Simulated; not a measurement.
# Ge2Ba2Ag4Se8K2H2F4, a composed functional: a self-consistent calculation at fixed positions

Program: an electronic-structure code (development build), plane waves with its own PAW datasets. The cell is a stack of two films. It was generated, and needn't be a real material.

## Input

Lengths are in Å, energies in eV and positions fractional. Keys for the starting density, mixing and convergence are left out.

```yaml
crystal:
  lattice:
    - [6.828027, -0.096357, 0.055984]
    - [-0.587678, -6.015175, -0.039469]
    - [0.11464, 0.076831, 13.5931]
  atoms:
    - { symbol: Ge, position: [0.242356, 0.606571, 0.075379] }
    - { symbol: Ge, position: [0.731773, 0.12587, 0.460636] }
    - { symbol: Ba, position: [0.742479, 0.133512, 0.077833] }
    - { symbol: Ba, position: [0.215386, 0.649244, 0.457333] }
    - { symbol: Ag, position: [0.692118, 0.604957, 0.271729] }
    - { symbol: Ag, position: [0.176926, 0.101736, 0.652682] }
    - { symbol: Ag, position: [0.270244, 0.192658, 0.263725] }
    - { symbol: Ag, position: [0.764527, 0.701773, 0.650946] }
    - { symbol: Se, position: [0.379327, 0.780622, 0.228962] }
    - { symbol: Se, position: [0.843154, 0.298566, 0.60437] }
    - { symbol: Se, position: [0.878398, 0.284533, 0.330133] }
    - { symbol: Se, position: [0.37281, 0.789537, 0.701319] }
    - { symbol: Se, position: [0.277938, 0.275874, 0.063572] }
    - { symbol: Se, position: [0.773167, 0.798601, 0.457787] }
    - { symbol: Se, position: [0.909564, 0.632244, 0.070125] }
    - { symbol: Se, position: [0.355963, 0.176474, 0.447336] }
    - { symbol: K, position: [0.466493, 0.485199, 0.866143] }
    - { symbol: K, position: [0.96246, 0.504657, 0.866506] }
    - { symbol: H, position: [0.446512, 0.984978, 0.866495] }
    - { symbol: H, position: [0.988845, 0.009559, 0.870742] }
    - { symbol: F, position: [0.475843, 0.175391, 0.921921] }
    - { symbol: F, position: [0.967475, 0.15587, 0.817868] }
    - { symbol: F, position: [0.448801, 0.873281, 0.809467] }
    - { symbol: F, position: [0.969029, 0.859089, 0.923829] }
kpoints:
  mp_grid: { grid: [3, 3, 2], shift: [0.0, 0.0, 0.5] }
magnetization:
  spin_polarized: false
scf:
  occupations: { method: fermi_dirac }
  lower_state_search: "off"
hamiltonian:
  pseudopotentials: { kind: paw }
  xc: { exchange: r2scan, correlation: pbe }
basis:
  ecutwfc: 500
```

## Result

- Free energy: -101130.3373 eV per cell, -4213.7641 eV per atom (its zero depends on the PAW datasets)
- Energy extrapolated to zero smearing: -101130.2331 eV per cell
- Valence electrons: 300
- k-points at the start of the run: 9
- Spin: not polarised

Electrons near each atom are the smooth valence density's integral over a sphere (radii in Å: Ge 1.40, Ba 1.40, Ag 1.40, Se 1.40, K 1.40, H 0.66, F 0.96). The spheres may overlap, only waves up to 11 Å⁻¹ are summed, and the values aren't ionic charges.

| Atom | Electrons |
|---|---|
| Ge 1 | 13.43 |
| Ge 2 | 13.61 |
| Ba 3 | 7.31 |
| Ba 4 | 7.34 |
| Ag 5 | 18.02 |
| Ag 6 | 17.94 |
| Ag 7 | 17.97 |
| Ag 8 | 17.96 |
| Se 9 | 15.11 |
| Se 10 | 15.13 |
| Se 11 | 15.25 |
| Se 12 | 16.02 |
| Se 13 | 15.44 |
| Se 14 | 15.49 |
| Se 15 | 15.21 |
| Se 16 | 15.10 |
| K 17 | 8.07 |
| K 18 | 8.01 |
| H 19 | 0.90 |
| H 20 | 0.85 |
| F 21 | 6.81 |
| F 22 | 6.81 |
| F 23 | 7.06 |
| F 24 | 6.82 |

Long-wave Fourier components of the smooth valence density, as its integral over the cell times exp(-iG·r), in electrons:

| h k l | d, Å | Re | Im |
|---|---|---|---|
| 0 0 1 | 13.591 | -20.9 | -16.5 |
| 1 0 0 | 6.804 | 2.49 | -1.52 |
| 0 0 2 | 6.795 | -5.47 | -13.9 |
| 1 0 1 | 6.123 | -1.83 | -23.1 |
| 1 0 -1 | 6.047 | 5.60 | -43.6 |
| 0 1 0 | 6.023 | 0.34 | -4.64 |
| 0 1 -1 | 5.530 | -15.3 | -8.08 |
| 0 1 1 | 5.483 | -41.1 | 30.0 |
| 1 0 2 | 4.846 | 4.28 | 4.93 |
| 1 0 -2 | 4.771 | 35.2 | 28.2 |
| 1 -1 0 | 4.708 | 12.9 | -7.11 |
| 0 1 -2 | 4.534 | -18.9 | -27.6 |
| 0 0 3 | 4.530 | 23.8 | -3.11 |
| 0 1 2 | 4.481 | 20.4 | -9.49 |

This state isn't known to be the ground state.
